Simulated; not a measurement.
# Ir3Na, a composed functional: a self-consistent calculation at fixed positions

Program: an electronic-structure code (development build), plane waves with its own PAW datasets. The cell is a known structure type with other elements put in, at an estimated volume. It was generated, and needn't be a real material.

## Input

Lengths are in Å, energies in eV and positions fractional. Keys for the starting density, mixing and convergence are left out.

```yaml
crystal:
  lattice:
    - [4.04888917, 0.0, 0.0]
    - [0.0, 4.04888917, 0.0]
    - [0.0, 0.0, 4.04888917]
  atoms:
    - { symbol: Ir, position: [0.0, 0.5, 0.5] }
    - { symbol: Ir, position: [0.5, 0.0, 0.5] }
    - { symbol: Ir, position: [0.5, 0.5, 0.0] }
    - { symbol: Na, position: [0.0, 0.0, 0.0] }
kpoints:
  mp_grid: { grid: [3, 3, 3], shift: [0, 0, 0] }
magnetization:
  spin_polarized: false
scf:
  occupations: { method: gaussian, width: 0.0112 }
hamiltonian:
  pseudopotentials: { kind: paw }
  xc: { preset: r2scan0, exx: 0.128 }
basis:
  ecutwfc: 500
```

## Result

The hybrid ran on the mesh above. Its free energy and density were then corrected to a 5×5×5 mesh, by adding the change that an r2SCAN run showed between the two meshes.

- Free energy: -37325.5712 eV per cell, -9331.3928 eV per atom (its zero depends on the PAW datasets)
- Valence electrons: 60
- k-points at the start of the run: 4
- Spin: not polarised

Electrons near each atom are the smooth valence density's integral over a sphere (radii in Å: Ir 1.40, Na 1.40). The spheres may overlap, only waves up to 11 Å⁻¹ are summed, and the values aren't ionic charges.

| Atom | Electrons |
|---|---|
| Ir 1 | 15.77 |
| Ir 2 | 15.77 |
| Ir 3 | 15.77 |
| Na 4 | 8.76 |

Long-wave Fourier components of the smooth valence density, as its integral over the cell times exp(-iG·r), in electrons:

| h k l | d, Å | Re | Im |
|---|---|---|---|
| 0 0 1 | 4.049 | -4.98 | 0.00 |
| 0 1 0 | 4.049 | -4.98 | 0.00 |
| 1 0 0 | 4.049 | -4.98 | 0.00 |
| 0 1 1 | 2.863 | -2.93 | 0.00 |
| 0 1 -1 | 2.863 | -2.93 | 0.00 |
| 1 0 1 | 2.863 | -2.93 | 0.00 |
| 1 0 -1 | 2.863 | -2.93 | 0.00 |
| 1 1 0 | 2.863 | -2.93 | 0.00 |
| 1 -1 0 | 2.863 | -2.93 | 0.00 |
| 1 1 1 | 2.338 | 27.9 | 0.00 |
| 1 1 -1 | 2.338 | 27.9 | 0.00 |
| 1 -1 1 | 2.338 | 27.9 | 0.00 |
| 1 -1 -1 | 2.338 | 27.9 | 0.00 |
| 0 0 2 | 2.024 | 22.8 | 0.00 |

This state isn't known to be the ground state.
